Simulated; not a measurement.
# PrRu2Sn2, PBE: a self-consistent calculation at fixed positions

Program: an electronic-structure code (development build), plane waves with its own PAW datasets. The cell is a known structure type with other elements put in, then strained and with its atoms displaced. It was generated, and needn't be a real material.

## Input

Lengths are in Å, energies in eV and positions fractional. Keys for the starting density, mixing and convergence are left out.

```yaml
crystal:
  lattice:
    - [-0.021381, 4.616208, 0.0109]
    - [4.349121, -0.021381, 0.045195]
    - [2.110799, 2.284614, -5.094272]
  atoms:
    - { symbol: Pr, position: [0.973891, 0.980925, 0.002715] }
    - { symbol: Ru, position: [0.735349, 0.241516, 0.503266] }
    - { symbol: Ru, position: [0.254375, 0.746476, 0.493699] }
    - { symbol: Sn, position: [0.33044, 0.358131, 0.289229] }
    - { symbol: Sn, position: [0.629269, 0.621398, 0.710124] }
kpoints:
  mp_grid: { grid: [4, 5, 4], shift: [0.0, 0.0, 0.0] }
magnetization:
  spin_polarized: false
scf:
  occupations: { method: fermi_dirac }
  lower_state_search: "off"
hamiltonian:
  pseudopotentials: { kind: paw }
  xc: pbe
basis:
  ecutwfc: 420
```

## Result

- Free energy: -30740.0920 eV per cell, -6148.0184 eV per atom (its zero depends on the PAW datasets)
- Energy extrapolated to zero smearing: -30739.8495 eV per cell
- Valence electrons: 73
- k-points at the start of the run: 42
- Spin: not polarised

Electrons near each atom are the smooth valence density's integral over a sphere (radii in Å: Pr 1.40, Ru 1.40, Sn 1.40). The spheres may overlap, only waves up to 11 Å⁻¹ are summed, and the values aren't ionic charges.

| Atom | Electrons |
|---|---|
| Pr 1 | 10.34 |
| Ru 2 | 15.46 |
| Ru 3 | 15.46 |
| Sn 4 | 12.83 |
| Sn 5 | 12.83 |

Long-wave Fourier components of the smooth valence density, as its integral over the cell times exp(-iG·r), in electrons:

| h k l | d, Å | Re | Im |
|---|---|---|---|
| 0 0 1 | 5.121 | -23.0 | -0.43 |
| 1 0 0 | 4.216 | -5.58 | -0.25 |
| 1 0 1 | 4.200 | -4.29 | -0.46 |
| 0 1 0 | 4.033 | -5.48 | 0.08 |
| 0 1 1 | 3.973 | -2.86 | 0.09 |
| 1 -1 0 | 3.180 | 2.55 | 1.45 |
| 1 1 1 | 3.150 | 2.16 | 3.24 |
| 1 0 -1 | 2.752 | 20.3 | 2.65 |
| 1 0 2 | 2.738 | 18.3 | 2.40 |
| 1 -1 1 | 2.716 | 20.3 | 0.06 |
| 0 1 -1 | 2.713 | 17.0 | 1.44 |
| 1 1 0 | 2.705 | 19.1 | 1.98 |
| 1 -1 -1 | 2.688 | 16.8 | -0.30 |
| 1 1 2 | 2.661 | 17.3 | 1.80 |

This state isn't known to be the ground state.
